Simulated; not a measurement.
# H8Na2Ga2, a composed functional: a self-consistent calculation at fixed positions

Program: an electronic-structure code (development build), plane waves with its own PAW datasets. The cell is strained, with displaced atoms. It was generated, and needn't be a real material.

## Input

Lengths are in Å, energies in eV and positions fractional. Keys for the starting density, mixing and convergence are left out.

```yaml
crystal:
  lattice:
    - [3.53246, 3.328873, 0.043389]
    - [3.518594, -3.313791, 0.040655]
    - [-0.084304, -0.002982, -7.158119]
  atoms:
    - { symbol: H, position: [0.197216, 0.229176, 0.767346] }
    - { symbol: H, position: [0.811952, 0.824481, 0.236792] }
    - { symbol: H, position: [0.156488, 0.182744, 0.254462] }
    - { symbol: H, position: [0.782422, 0.804721, 0.75763] }
    - { symbol: H, position: [0.682528, 0.334703, 0.578938] }
    - { symbol: H, position: [0.272071, 0.709049, 0.103097] }
    - { symbol: H, position: [0.283169, 0.7021, 0.421018] }
    - { symbol: H, position: [0.698697, 0.31998, 0.92264] }
    - { symbol: Na, position: [0.346064, 0.599884, 0.754083] }
    - { symbol: Na, position: [0.618643, 0.365551, 0.216919] }
    - { symbol: Ga, position: [0.897221, 0.153214, 0.742018] }
    - { symbol: Ga, position: [0.151749, 0.864977, 0.254923] }
kpoints:
  mp_grid: { grid: [4, 4, 3], shift: [0.5, 0.5, 0.0] }
magnetization:
  spin_polarized: false
scf:
  occupations: { method: fermi_dirac }
  lower_state_search: "off"
hamiltonian:
  pseudopotentials: { kind: paw }
  xc: { exchange: rpbe, correlation: lda }
basis:
  ecutwfc: 420
```

## Result

- Free energy: -10781.8143 eV per cell, -898.4845 eV per atom (its zero depends on the PAW datasets)
- Energy extrapolated to zero smearing: -10781.8143 eV per cell
- Valence electrons: 52
- k-points at the start of the run: 24
- Spin: not polarised

Electrons near each atom are the smooth valence density's integral over a sphere (radii in Å: H 0.66, Na 1.40, Ga 1.40). The spheres may overlap, only waves up to 11 Å⁻¹ are summed, and the values aren't ionic charges.

| Atom | Electrons |
|---|---|
| H 1 | 0.75 |
| H 2 | 0.70 |
| H 3 | 0.73 |
| H 4 | 0.65 |
| H 5 | 0.67 |
| H 6 | 0.80 |
| H 7 | 0.74 |
| H 8 | 0.69 |
| Na 9 | 8.20 |
| Na 10 | 8.18 |
| Ga 11 | 12.19 |
| Ga 12 | 12.75 |

Long-wave Fourier components of the smooth valence density, as the integral over the cell of the density times exp(-iG·r), in electrons:

| h k l | d, Å | Re | Im |
|---|---|---|---|
| 0 0 1 | 7.157 | 1.09 | -0.05 |
| 1 0 0 | 4.845 | 5.48 | -3.32 |
| 0 1 0 | 4.824 | 2.06 | -1.87 |
| 1 0 -1 | 4.044 | 3.92 | -1.82 |
| 0 1 -1 | 4.030 | -9.85 | 1.70 |
| 1 0 1 | 3.981 | -7.10 | 3.78 |
| 0 1 1 | 3.972 | 6.80 | -3.55 |
| 0 0 2 | 3.578 | -34.8 | -2.82 |
| 1 1 0 | 3.525 | 33.6 | -1.00 |
| 1 -1 0 | 3.321 | -2.21 | 0.15 |
| 1 1 -1 | 3.192 | 0.34 | 1.63 |
| 1 1 1 | 3.133 | 1.01 | -0.77 |
| 1 -1 -1 | 3.014 | 30.4 | -3.30 |
| 1 -1 1 | 3.012 | -30.1 | 0.53 |

This state isn't known to be the ground state.
